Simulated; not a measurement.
# SnPd2Tb, PBE: a self-consistent calculation at fixed positions

Program: an electronic-structure code (development build), plane waves with its own PAW datasets. The cell is strained, with displaced atoms. It was generated, and needn't be a real material.

## Input

Lengths are in Å, energies in eV and positions fractional. Keys for the starting density, mixing and convergence are left out.

```yaml
crystal:
  lattice:
    - [-0.008725, 3.360305, 3.343934]
    - [3.330626, 0.000207, 3.335002]
    - [3.37861, 3.399356, -0.047776]
  atoms:
    - { symbol: Sn, position: [0.006168, 0.988629, 0.018783] }
    - { symbol: Pd, position: [0.283836, 0.279762, 0.204748] }
    - { symbol: Pd, position: [0.753793, 0.703188, 0.759844] }
    - { symbol: Tb, position: [0.48469, 0.489589, 0.50554] }
kpoints:
  mp_grid: { grid: [5, 5, 5], shift: [0.5, 0.0, 0.0] }
magnetization:
  spin_polarized: true
scf:
  occupations: { method: fermi_dirac }
hamiltonian:
  pseudopotentials: { kind: paw }
  xc: pbe
basis:
  ecutwfc: 420
```

## Result

- Free energy: -29916.7814 eV per cell, -7479.1953 eV per atom (its zero depends on the PAW datasets)
- Energy extrapolated to zero smearing: -29916.6644 eV per cell
- Valence electrons: 69
- k-points at the start of the run: 63
- Spin: collinear
- Total spin moment of the cell: about 6.0 μB

Electrons near each atom are the smooth valence density's integral over a sphere (radii in Å: Sn 1.40, Pd 1.40, Tb 1.40). The spheres may overlap, only waves up to 11 Å⁻¹ are summed, and the values aren't ionic charges. The spin moments are the program's own, from other spheres that don't overlap.

| Atom | Electrons | Spin moment, μB |
|---|---|---|
| Sn 1 | 12.35 | 0.00 |
| Pd 2 | 17.39 | 0.03 |
| Pd 3 | 17.37 | 0.02 |
| Tb 4 | 16.90 | 5.87 |

Long-wave Fourier components of the smooth valence density, as its integral over the cell times exp(-iG·r), in electrons:

| h k l | d, Å | Re | Im |
|---|---|---|---|
| 0 0 1 | 3.940 | 0.86 | -0.15 |
| 1 0 0 | 3.880 | -6.34 | -1.40 |
| 1 1 1 | 3.866 | 0.71 | -2.36 |
| 0 1 0 | 3.866 | -10.4 | -0.54 |
| 1 0 1 | 3.379 | -3.98 | -0.45 |
| 1 1 0 | 3.363 | -2.61 | 3.87 |
| 0 1 1 | 3.358 | -3.52 | -4.20 |
| 0 1 -1 | 2.397 | 32.9 | 1.16 |
| 1 0 -1 | 2.397 | 33.4 | -2.39 |
| 1 1 2 | 2.396 | 34.2 | 2.50 |
| 2 1 1 | 2.370 | 33.3 | -0.03 |
| 1 -1 0 | 2.369 | 33.7 | -3.56 |
| 1 2 1 | 2.357 | 32.3 | 3.37 |
| 1 0 2 | 2.052 | -6.46 | -2.09 |

This state isn't known to be the ground state. An open f shell has many self-consistent states, and a run often ends in a higher one.
